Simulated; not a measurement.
# YAs, r2SCAN: a self-consistent calculation at fixed positions

Program: an electronic-structure code (development build), plane waves with its own PAW datasets. The cell is a known structure type with other elements put in, at an estimated volume. It was generated, and needn't be a real material.

## Input

Lengths are in Å, energies in eV and positions fractional. Keys for the starting density, mixing and convergence are left out.

```yaml
crystal:
  lattice:
    - [0.0, 2.880466, 2.880466]
    - [2.880466, 0.0, 2.880466]
    - [2.880466, 2.880466, 0.0]
  atoms:
    - { symbol: "Y", position: [0.0, 0.0, 0.0] }
    - { symbol: As, position: [0.5, 0.5, 0.5] }
kpoints:
  mp_grid: { grid: [5, 5, 5], shift: [0.0, 0.0, 0.0] }
magnetization:
  spin_polarized: false
scf:
  occupations: { method: fermi_dirac }
  lower_state_search: "off"
hamiltonian:
  pseudopotentials: { kind: paw }
  xc: r2scan
basis:
  ecutwfc: 500
```

## Result

- Free energy: -8727.9357 eV per cell, -4363.9679 eV per atom (its zero depends on the PAW datasets)
- Energy extrapolated to zero smearing: -8727.9315 eV per cell
- Valence electrons: 26
- k-points at the start of the run: 10
- Spin: not polarised

Electrons near each atom are the smooth valence density's integral over a sphere (radii in Å: Y 1.40, As 1.40). The spheres may overlap, only waves up to 11 Å⁻¹ are summed, and the values aren't ionic charges.

| Atom | Electrons |
|---|---|
| Y 1 | 8.83 |
| As 2 | 14.35 |

Long-wave Fourier components of the smooth valence density, as its integral over the cell times exp(-iG·r), in electrons:

| h k l | d, Å | Re | Im |
|---|---|---|---|
| 0 1 0 | 3.326 | -5.03 | 0.00 |
| 1 0 0 | 3.326 | -5.03 | 0.00 |
| 0 0 1 | 3.326 | -5.03 | 0.00 |
| 1 1 1 | 3.326 | -5.03 | 0.00 |
| 0 1 1 | 2.881 | 14.8 | 0.00 |
| 1 0 1 | 2.881 | 14.8 | 0.00 |
| 1 1 0 | 2.881 | 14.8 | 0.00 |
| 0 1 -1 | 2.037 | 10.2 | 0.00 |
| 1 0 -1 | 2.037 | 10.2 | 0.00 |
| 1 1 2 | 2.037 | 10.2 | 0.00 |
| 1 2 1 | 2.037 | 10.2 | 0.00 |
| 1 -1 0 | 2.037 | 10.2 | 0.00 |
| 2 1 1 | 2.037 | 10.2 | 0.00 |
| 0 2 1 | 1.737 | -3.97 | 0.00 |

This state isn't known to be the ground state.
